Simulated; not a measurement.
# Ti10Rh2Sb4, PBE: a self-consistent calculation at fixed positions

Program: an electronic-structure code (development build), plane waves with its own PAW datasets. The cell is strained, with displaced atoms. It was generated, and needn't be a real material.

## Input

Lengths are in Å, energies in eV and positions fractional. Keys for the starting density, mixing and convergence are left out.

```yaml
crystal:
  lattice:
    - [-0.005476, -0.002695, 5.299666]
    - [5.206617, -5.222907, 2.647089]
    - [5.231552, 5.242367, -2.657895]
  atoms:
    - { symbol: Ti, position: [0.20733, 0.860948, 0.276659] }
    - { symbol: Ti, position: [0.065338, 0.721407, 0.852828] }
    - { symbol: Ti, position: [0.803449, 0.14372, 0.728296] }
    - { symbol: Ti, position: [0.911062, 0.291221, 0.13495] }
    - { symbol: Ti, position: [0.280349, 0.274142, 0.847166] }
    - { symbol: Ti, position: [0.41517, 0.865424, 0.712115] }
    - { symbol: Ti, position: [0.71533, 0.697485, 0.15399] }
    - { symbol: Ti, position: [0.560018, 0.136408, 0.297816] }
    - { symbol: Ti, position: [0.760866, 0.488258, 0.495285] }
    - { symbol: Ti, position: [0.258326, 0.499059, 0.510641] }
    - { symbol: Rh, position: [0.249212, 0.989827, 0.997771] }
    - { symbol: Rh, position: [0.757218, 0.98275, 0.006025] }
    - { symbol: Sb, position: [0.669208, 0.507692, 0.833188] }
    - { symbol: Sb, position: [0.169863, 0.161277, 0.525827] }
    - { symbol: Sb, position: [0.344457, 0.502286, 0.166164] }
    - { symbol: Sb, position: [0.865731, 0.817794, 0.484748] }
kpoints:
  mp_grid: { grid: [4, 3, 3], shift: [0.0, 0.5, 0.5] }
magnetization:
  spin_polarized: false
scf:
  occupations: { method: fermi_dirac }
  lower_state_search: "off"
hamiltonian:
  pseudopotentials: { kind: paw }
  xc: pbe
basis:
  ecutwfc: 420
```

## Result

- Free energy: -63748.0021 eV per cell, -3984.2501 eV per atom (its zero depends on the PAW datasets)
- Energy extrapolated to zero smearing: -63747.6596 eV per cell
- Valence electrons: 214
- k-points at the start of the run: 19
- Spin: not polarised

Electrons near each atom are the smooth valence density's integral over a sphere (radii in Å: Ti 1.40, Rh 1.40, Sb 1.40). The spheres may overlap, only waves up to 11 Å⁻¹ are summed, and the values aren't ionic charges.

| Atom | Electrons |
|---|---|
| Ti 1 | 10.91 |
| Ti 2 | 10.89 |
| Ti 3 | 10.87 |
| Ti 4 | 10.78 |
| Ti 5 | 10.93 |
| Ti 6 | 10.95 |
| Ti 7 | 10.94 |
| Ti 8 | 10.77 |
| Ti 9 | 11.00 |
| Ti 10 | 11.02 |
| Rh 11 | 16.51 |
| Rh 12 | 16.46 |
| Sb 13 | 13.40 |
| Sb 14 | 13.47 |
| Sb 15 | 13.37 |
| Sb 16 | 13.44 |

Long-wave Fourier components of the smooth valence density, as its integral over the cell times exp(-iG·r), in electrons:

| h k l | d, Å | Re | Im |
|---|---|---|---|
| 0 0 1 | 7.403 | 13.4 | 1.67 |
| 0 1 0 | 7.376 | 13.3 | 2.96 |
| 0 1 -1 | 5.231 | 10.2 | 0.55 |
| 0 1 1 | 5.219 | 18.4 | 4.09 |
| 1 1 -1 | 4.730 | -1.65 | -1.52 |
| 1 0 -1 | 4.729 | -6.03 | -0.05 |
| 1 0 0 | 4.726 | 3.63 | -1.34 |
| 1 1 0 | 4.721 | 2.59 | -3.28 |
| 0 0 2 | 3.702 | 11.4 | -1.42 |
| 0 2 0 | 3.688 | 14.9 | 1.50 |
| 1 1 -2 | 3.513 | -4.70 | 3.94 |
| 1 0 -2 | 3.511 | 19.1 | 0.39 |
| 1 0 1 | 3.506 | -6.40 | 5.23 |
| 1 -1 0 | 3.504 | 12.5 | -7.26 |

This state isn't known to be the ground state.
